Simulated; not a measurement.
# Ba2BiYO6, PBE: a self-consistent calculation at fixed positions

Program: an electronic-structure code (development build), plane waves with its own PAW datasets. The cell is disordered. It was generated, and needn't be a real material.

## Input

Lengths are in Å, energies in eV and positions fractional. Keys for the starting density, mixing and convergence are left out.

```yaml
crystal:
  lattice:
    - [5.847926, 0.970378, -0.055786]
    - [0.277338, 5.403573, 0.943899]
    - [-1.390105, -0.172692, 5.460981]
  atoms:
    - { symbol: Ba, position: [0.676351, 0.1851, 0.228934] }
    - { symbol: Ba, position: [0.198378, 0.775968, 0.15453] }
    - { symbol: Bi, position: [0.610355, 0.493454, 0.654901] }
    - { symbol: "Y", position: [0.401705, 0.037278, 0.672618] }
    - { symbol: O, position: [0.113412, 0.249134, 0.253403] }
    - { symbol: O, position: [0.943037, 0.640018, 0.742994] }
    - { symbol: O, position: [0.273153, 0.560639, 0.775067] }
    - { symbol: O, position: [0.987753, 0.008736, 0.681344] }
    - { symbol: O, position: [0.964103, 0.370437, 0.564539] }
    - { symbol: O, position: [0.989319, 0.292278, 0.882604] }
kpoints:
  mp_grid: { grid: [3, 4, 4], shift: [0.5, 0.5, 0.5] }
magnetization:
  spin_polarized: false
scf:
  occupations: { method: fermi_dirac }
  lower_state_search: "off"
hamiltonian:
  pseudopotentials: { kind: paw }
  xc: pbe
basis:
  ecutwfc: 420
```

## Result

- Free energy: -31536.1684 eV per cell, -3153.6168 eV per atom (its zero depends on the PAW datasets)
- Energy extrapolated to zero smearing: -31536.0753 eV per cell
- Valence electrons: 82
- k-points at the start of the run: 24
- Spin: not polarised

Electrons near each atom are the smooth valence density's integral over a sphere (radii in Å: Ba 1.40, Bi 1.40, Y 1.40, O 0.95). The spheres may overlap, only waves up to 11 Å⁻¹ are summed, and the values aren't ionic charges.

| Atom | Electrons |
|---|---|
| Ba 1 | 7.47 |
| Ba 2 | 7.45 |
| Bi 3 | 13.14 |
| Y 4 | 8.84 |
| O 5 | 5.48 |
| O 6 | 5.42 |
| O 7 | 5.49 |
| O 8 | 5.45 |
| O 9 | 5.46 |
| O 10 | 5.43 |

Long-wave Fourier components of the smooth valence density, as the integral over the cell of the density times exp(-iG·r), in electrons:

| h k l | d, Å | Re | Im |
|---|---|---|---|
| 1 0 0 | 5.544 | 7.97 | -2.81 |
| 0 0 1 | 5.351 | -8.73 | 21.0 |
| 0 1 0 | 5.275 | -8.40 | -10.7 |
| 1 0 -1 | 4.575 | 7.59 | -5.32 |
| 1 1 0 | 4.416 | 7.66 | -10.3 |
| 0 1 1 | 4.169 | -2.08 | -7.43 |
| 1 1 -1 | 3.539 | -3.30 | 7.14 |
| 0 1 -1 | 3.446 | 6.97 | 12.5 |
| 1 -1 0 | 3.417 | -5.23 | -1.20 |
| 1 0 1 | 3.388 | 1.28 | -5.05 |
| 1 -1 -1 | 3.379 | -10.2 | 0.47 |
| 1 1 1 | 3.287 | 5.53 | 5.10 |
| 2 0 -1 | 2.821 | 5.72 | -13.6 |
| 2 0 0 | 2.772 | 10.4 | -4.11 |

This state isn't known to be the ground state.
